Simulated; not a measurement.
# Ag6Ge6Er6, PBE: a self-consistent calculation at fixed positions

Program: an electronic-structure code (development build), plane waves with its own PAW datasets. The cell is a crystal's, with a point defect. It was generated, and needn't be a real material.

## Input

Lengths are in Å, energies in eV and positions fractional. Keys for the starting density, mixing and convergence are left out.

```yaml
crystal:
  lattice:
    - [3.616352, 6.309635, -0.002691]
    - [-3.613615, 6.308055, -0.06699]
    - [0.075841, -0.047451, 8.516219]
  atoms:
    - { symbol: Ag, position: [0.242147, 0.773563, 0.265087] }
    - { symbol: Ag, position: [0.230943, 0.7514, 0.754764] }
    - { symbol: Ge, position: [0.761102, 0.99035, 0.276226] }
    - { symbol: Ag, position: [0.73842, 0.997639, 0.761607] }
    - { symbol: Ag, position: [0.002245, 0.241206, 0.231931] }
    - { symbol: Ag, position: [0.970884, 0.265253, 0.767249] }
    - { symbol: Ge, position: [0.999658, 0.990083, 0.017236] }
    - { symbol: Ge, position: [0.997509, 0.030469, 0.52316] }
    - { symbol: Ge, position: [0.298079, 0.352029, 0.239279] }
    - { symbol: Ge, position: [0.32312, 0.336552, 0.765875] }
    - { symbol: Ag, position: [0.661736, 0.66913, 0.224183] }
    - { symbol: Ge, position: [0.715184, 0.659858, 0.770008] }
    - { symbol: Er, position: [0.609328, 0.415789, 0.986907] }
    - { symbol: Er, position: [0.558604, 0.451438, 0.472128] }
    - { symbol: Er, position: [0.409202, 0.978748, 0.998981] }
    - { symbol: Er, position: [0.390735, 0.013878, 0.510393] }
    - { symbol: Er, position: [0.993172, 0.599472, 0.98255] }
    - { symbol: Er, position: [0.999626, 0.591105, 0.490735] }
kpoints:
  mp_grid: { grid: [3, 3, 2], shift: [0.5, 0.5, 0.5] }
magnetization:
  spin_polarized: false
scf:
  occupations: { method: gaussian, width: 0.0237 }
  lower_state_search: "off"
hamiltonian:
  pseudopotentials: { kind: paw }
  xc: pbe
basis:
  ecutwfc: 420
```

## Result

- Free energy: -143834.6214 eV per cell, -7990.8123 eV per atom (its zero depends on the PAW datasets)
- Energy extrapolated to zero smearing: -143834.5877 eV per cell
- Valence electrons: 330
- k-points at the start of the run: 9
- Spin: not polarised

Electrons near each atom are the smooth valence density's integral over a sphere (radii in Å: Ag 1.40, Ge 1.40, Er 1.40). The spheres may overlap, only waves up to 11 Å⁻¹ are summed, and the values aren't ionic charges.

| Atom | Electrons |
|---|---|
| Ag 1 | 18.14 |
| Ag 2 | 18.07 |
| Ge 3 | 12.74 |
| Ag 4 | 18.12 |
| Ag 5 | 18.17 |
| Ag 6 | 18.20 |
| Ge 7 | 13.02 |
| Ge 8 | 12.95 |
| Ge 9 | 12.92 |
| Ge 10 | 12.97 |
| Ag 11 | 18.22 |
| Ge 12 | 13.18 |
| Er 13 | 20.04 |
| Er 14 | 19.96 |
| Er 15 | 20.01 |
| Er 16 | 19.97 |
| Er 17 | 20.13 |
| Er 18 | 20.00 |

Long-wave Fourier components of the smooth valence density, as its integral over the cell times exp(-iG·r), in electrons:

| h k l | d, Å | Re | Im |
|---|---|---|---|
| 0 0 1 | 8.515 | 9.04 | 1.49 |
| 1 1 0 | 6.309 | 3.35 | -15.4 |
| 1 0 0 | 6.274 | 14.8 | -0.54 |
| 0 1 0 | 6.271 | -1.55 | 11.2 |
| 0 1 -1 | 5.101 | -6.49 | -3.63 |
| 1 1 -1 | 5.096 | 10.2 | -2.21 |
| 1 0 1 | 5.075 | -3.18 | 15.1 |
| 1 1 1 | 5.042 | -15.9 | -10.2 |
| 1 0 -1 | 5.027 | 7.72 | 4.74 |
| 0 1 1 | 5.000 | 2.34 | 6.01 |
| 0 0 2 | 4.257 | -9.67 | 15.2 |
| 2 1 0 | 3.636 | 3.55 | 8.14 |
| 1 2 0 | 3.634 | -4.90 | -12.9 |
| 1 -1 0 | 3.615 | 1.49 | -11.3 |

This state isn't known to be the ground state.
